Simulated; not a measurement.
# Mg2Sb2Sr, r2SCANh: a self-consistent calculation at fixed positions

Program: an electronic-structure code (development build), plane waves with its own PAW datasets. The cell is strained, with displaced atoms. It was generated, and needn't be a real material.

## Input

Lengths are in Å, energies in eV and positions fractional. Keys for the starting density, mixing and convergence are left out.

```yaml
crystal:
  lattice:
    - [4.606789, 0.020976, 0.175484]
    - [-2.285229, 3.814386, -0.058156]
    - [0.29235, 0.056915, 8.029177]
  atoms:
    - { symbol: Mg, position: [0.309754, 0.638335, 0.61793] }
    - { symbol: Mg, position: [0.686948, 0.328372, 0.386539] }
    - { symbol: Sb, position: [0.305709, 0.67144, 0.271816] }
    - { symbol: Sb, position: [0.640497, 0.326249, 0.753794] }
    - { symbol: Sr, position: [0.017766, 0.027901, 0.018155] }
kpoints:
  mp_grid: { grid: [3, 3, 1], shift: [0, 0, 0] }
magnetization:
  spin_polarized: false
scf:
  occupations: { method: fermi_dirac, width: 0.0399 }
hamiltonian:
  pseudopotentials: { kind: paw }
  xc: r2scanh
basis:
  ecutwfc: 500
```

## Result

The hybrid ran on the mesh above. Its free energy and density were then corrected to a 5×5×3 mesh, by adding the change that an r2SCAN run showed between the two meshes.

- Free energy: -20410.1174 eV per cell, -4082.0235 eV per atom (its zero depends on the PAW datasets)
- Valence electrons: 60
- k-points at the start of the run: 5
- Spin: not polarised

Electrons near each atom are the smooth valence density's integral over a sphere (radii in Å: Mg 1.40, Sb 1.40, Sr 1.40). The spheres may overlap, only waves up to 11 Å⁻¹ are summed, and the values aren't ionic charges.

| Atom | Electrons |
|---|---|
| Mg 1 | 8.95 |
| Mg 2 | 9.02 |
| Sb 3 | 13.41 |
| Sb 4 | 13.33 |
| Sr 5 | 8.02 |

Long-wave Fourier components of the smooth valence density, as the integral over the cell of the density times exp(-iG·r), in electrons:

| h k l | d, Å | Re | Im |
|---|---|---|---|
| 0 0 1 | 8.012 | -6.89 | -0.62 |
| 0 0 2 | 4.006 | -13.9 | 2.08 |
| 1 0 0 | 3.955 | -10.6 | -2.60 |
| 1 -1 0 | 3.926 | -14.2 | -0.69 |
| 0 1 0 | 3.825 | -12.9 | -1.99 |
| 1 0 1 | 3.651 | 1.78 | -2.87 |
| 1 -1 1 | 3.606 | 21.5 | 1.43 |
| 0 1 1 | 3.471 | 21.4 | -3.04 |
| 1 0 -1 | 3.450 | 17.6 | 4.31 |
| 1 -1 -1 | 3.450 | 3.96 | -4.11 |
| 0 1 -1 | 3.432 | 2.74 | -0.12 |
| 1 0 2 | 2.921 | 1.07 | -1.15 |
| 1 -1 2 | 2.886 | 22.4 | -2.06 |
| 0 1 2 | 2.786 | 20.2 | -1.79 |

This state isn't known to be the ground state.
